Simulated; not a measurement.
# O5Li5Bi, a composed functional: a self-consistent calculation at fixed positions

Program: an electronic-structure code (development build), plane waves with its own PAW datasets. The cell is strained, with displaced atoms. It was generated, and needn't be a real material.

## Input

Lengths are in Å, energies in eV and positions fractional. Keys for the starting density, mixing and convergence are left out.

```yaml
crystal:
  lattice:
    - [0.005139, 4.067795, -0.042871]
    - [4.725576, -2.027726, 0.020286]
    - [1.882434, 0.060339, -5.483917]
  atoms:
    - { symbol: O, position: [0.506348, 0.987389, 0.928423] }
    - { symbol: O, position: [0.796828, 0.673533, 0.27295] }
    - { symbol: Li, position: [0.271057, 0.552486, 0.343299] }
    - { symbol: Bi, position: [0.013084, 0.999147, 0.983053] }
    - { symbol: Li, position: [0.718618, 0.413039, 0.673789] }
    - { symbol: O, position: [0.17706, 0.337711, 0.635466] }
    - { symbol: Li, position: [0.994739, 0.940538, 0.44144] }
    - { symbol: Li, position: [0.661507, 0.289939, 0.178767] }
    - { symbol: O, position: [0.863128, 0.69202, 0.810398] }
    - { symbol: O, position: [0.109268, 0.258864, 0.147591] }
    - { symbol: Li, position: [0.29552, 0.598195, 0.83067] }
kpoints:
  mp_grid: { grid: [5, 4, 4], shift: [0.5, 0.0, 0.5] }
magnetization:
  spin_polarized: false
scf:
  occupations: { method: fermi_dirac }
  lower_state_search: "off"
hamiltonian:
  pseudopotentials: { kind: paw }
  xc:
    exchange: { pbe: { weight: 1.0, kappa: 0.932, mu: 0.1226 } }
    correlation: pbesol
basis:
  ecutwfc: 420
```

## Result

- Free energy: -16064.5242 eV per cell, -1460.4113 eV per atom (its zero depends on the PAW datasets)
- Energy extrapolated to zero smearing: -16064.5242 eV per cell
- Valence electrons: 60
- k-points at the start of the run: 40
- Spin: not polarised

Electrons near each atom are the smooth valence density's integral over a sphere (radii in Å: O 0.95, Li 1.40, Bi 1.40). The spheres may overlap, only waves up to 11 Å⁻¹ are summed, and the values aren't ionic charges.

| Atom | Electrons |
|---|---|
| O 1 | 5.77 |
| O 2 | 5.82 |
| Li 3 | 4.12 |
| Bi 4 | 14.14 |
| Li 5 | 3.97 |
| O 6 | 5.71 |
| Li 7 | 3.76 |
| Li 8 | 3.31 |
| O 9 | 5.74 |
| O 10 | 5.92 |
| Li 11 | 3.79 |

Long-wave Fourier components of the smooth valence density, as the integral over the cell of the density times exp(-iG·r), in electrons:

| h k l | d, Å | Re | Im |
|---|---|---|---|
| 0 0 1 | 5.482 | 15.3 | 2.46 |
| 0 1 0 | 4.472 | 3.85 | -0.14 |
| 0 1 1 | 4.197 | 13.3 | 0.98 |
| 1 -1 0 | 3.708 | 15.0 | 0.05 |
| 1 0 0 | 3.696 | 15.1 | 0.21 |
| 1 0 1 | 3.309 | 5.44 | -0.34 |
| 1 -1 -1 | 3.251 | 1.59 | 2.15 |
| 0 1 -1 | 3.018 | 14.0 | 0.14 |
| 1 -1 1 | 2.919 | 2.30 | -3.90 |
| 1 0 -1 | 2.868 | 1.15 | 2.46 |
| 0 1 2 | 2.773 | 0.90 | 2.19 |
| 0 0 2 | 2.741 | -1.97 | 2.03 |
| 1 1 1 | 2.459 | -0.51 | -4.12 |
| 1 -2 -1 | 2.442 | 3.10 | 3.24 |

This state isn't known to be the ground state.
